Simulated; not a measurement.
# PbRb2Cl6, LC-ωPBE: a self-consistent calculation at fixed positions

Program: an electronic-structure code (development build), plane waves with its own PAW datasets. The cell is strained, with displaced atoms. It was generated, and needn't be a real material.

## Input

Lengths are in Å, energies in eV and positions fractional. Keys for the starting density, mixing and convergence are left out.

```yaml
crystal:
  lattice:
    - [0.013905, 5.04561, 5.035058]
    - [5.11825, -0.030706, 5.079669]
    - [5.100191, 5.072162, -0.012647]
  atoms:
    - { symbol: Pb, position: [0.011938, 0.003473, 0.007071] }
    - { symbol: Rb, position: [0.252308, 0.26047, 0.237038] }
    - { symbol: Rb, position: [0.743319, 0.750431, 0.753515] }
    - { symbol: Cl, position: [0.764432, 0.220909, 0.23934] }
    - { symbol: Cl, position: [0.263742, 0.752654, 0.238668] }
    - { symbol: Cl, position: [0.228122, 0.760292, 0.756685] }
    - { symbol: Cl, position: [0.76422, 0.257553, 0.740269] }
    - { symbol: Cl, position: [0.259898, 0.2229, 0.781674] }
    - { symbol: Cl, position: [0.734631, 0.771334, 0.248338] }
kpoints:
  mp_grid: { grid: [2, 2, 2], shift: [0, 0, 0] }
magnetization:
  spin_polarized: false
scf:
  occupations: { method: gaussian, width: 0.0386 }
hamiltonian:
  pseudopotentials: { kind: paw }
  xc: lc_wpbe
basis:
  ecutwfc: 420
```

## Result

The hybrid ran on the mesh above. Its free energy and density were then corrected to a 3×3×3 mesh, by adding the change that a PBE run showed between the two meshes.

- Free energy: -24930.7603 eV per cell, -2770.0845 eV per atom (its zero depends on the PAW datasets)
- Valence electrons: 74
- k-points at the start of the run: 8
- Spin: not polarised

Electrons near each atom are the smooth valence density's integral over a sphere (radii in Å: Pb 1.40, Rb 1.40, Cl 1.28). The spheres may overlap, only waves up to 11 Å⁻¹ are summed, and the values aren't ionic charges.

| Atom | Electrons |
|---|---|
| Pb 1 | 12.07 |
| Rb 2 | 7.43 |
| Rb 3 | 7.43 |
| Cl 4 | 6.32 |
| Cl 5 | 6.26 |
| Cl 6 | 6.23 |
| Cl 7 | 6.23 |
| Cl 8 | 6.29 |
| Cl 9 | 6.23 |

Long-wave Fourier components of the smooth valence density, as the integral over the cell of the density times exp(-iG·r), in electrons:

| h k l | d, Å | Re | Im |
|---|---|---|---|
| 0 1 0 | 5.902 | 14.0 | -0.04 |
| 0 0 1 | 5.874 | 14.0 | -0.54 |
| 1 1 1 | 5.854 | 12.0 | -1.33 |
| 1 0 0 | 5.833 | 11.3 | -0.77 |
| 0 1 1 | 5.102 | 8.99 | -1.91 |
| 1 0 1 | 5.074 | 8.38 | -2.04 |
| 1 1 0 | 5.063 | 8.63 | -1.59 |
| 1 2 1 | 3.605 | 10.2 | -3.39 |
| 0 1 -1 | 3.604 | 10.2 | -0.13 |
| 1 -1 0 | 3.599 | 9.96 | 0.82 |
| 1 1 2 | 3.596 | 9.70 | -3.58 |
| 1 0 -1 | 3.583 | 9.97 | -2.84 |
| 2 1 1 | 3.564 | 9.65 | 0.98 |
| 0 2 1 | 3.082 | 6.62 | -1.08 |

This state isn't known to be the ground state.
